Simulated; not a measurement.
# NdAs, a composed functional: a self-consistent calculation at fixed positions

Program: an electronic-structure code (development build), plane waves with its own PAW datasets. The cell is a known structure type with other elements put in, at an estimated volume. It was generated, and needn't be a real material.

## Input

Lengths are in Å, energies in eV and positions fractional. Keys for the starting density, mixing and convergence are left out.

```yaml
crystal:
  lattice:
    - [0.0, 3.007468, 3.007468]
    - [3.007468, 0.0, 3.007468]
    - [3.007468, 3.007468, 0.0]
  atoms:
    - { symbol: Nd, position: [0.0, 0.0, 0.0] }
    - { symbol: As, position: [0.5, 0.5, 0.5] }
kpoints:
  mp_grid: { grid: [5, 5, 5], shift: [0.0, 0.0, 0.0] }
magnetization:
  spin_polarized: false
scf:
  occupations: { method: fermi_dirac }
  lower_state_search: standard
hamiltonian:
  pseudopotentials: { kind: paw }
  xc: { exchange: r2scan, correlation: pbesol }
basis:
  ecutwfc: 500
```

## Result

- Free energy: -12226.7003 eV per cell, -6113.3501 eV per atom (its zero depends on the PAW datasets)
- Energy extrapolated to zero smearing: -12226.5187 eV per cell
- Valence electrons: 29
- k-points at the start of the run: 63 (the crystal's symmetry wasn't imposed)
- Spin: not polarised

Electrons near each atom are the smooth valence density's integral over a sphere (radii in Å: Nd 1.40, As 1.40). The spheres may overlap, only waves up to 11 Å⁻¹ are summed, and the values aren't ionic charges.

| Atom | Electrons |
|---|---|
| Nd 1 | 11.44 |
| As 2 | 14.28 |

Long-wave Fourier components of the smooth valence density, as its integral over the cell times exp(-iG·r), in electrons:

| h k l | d, Å | Re | Im |
|---|---|---|---|
| 1 1 1 | 3.473 | -3.46 | 0.00 |
| 0 0 1 | 3.473 | -3.46 | 0.00 |
| 0 1 0 | 3.473 | -3.44 | 0.00 |
| 1 0 0 | 3.473 | -3.46 | 0.00 |
| 0 1 1 | 3.007 | 16.7 | 0.00 |
| 1 0 1 | 3.007 | 16.7 | 0.00 |
| 1 1 0 | 3.007 | 16.7 | 0.00 |
| 0 1 -1 | 2.127 | 11.2 | 0.00 |
| 1 0 -1 | 2.127 | 11.2 | 0.00 |
| 1 1 2 | 2.127 | 11.2 | 0.00 |
| 1 2 1 | 2.127 | 11.2 | 0.00 |
| 1 -1 0 | 2.127 | 11.2 | 0.00 |
| 2 1 1 | 2.127 | 11.2 | 0.00 |
| 0 2 1 | 1.814 | -3.93 | 0.00 |

This state isn't known to be the ground state.
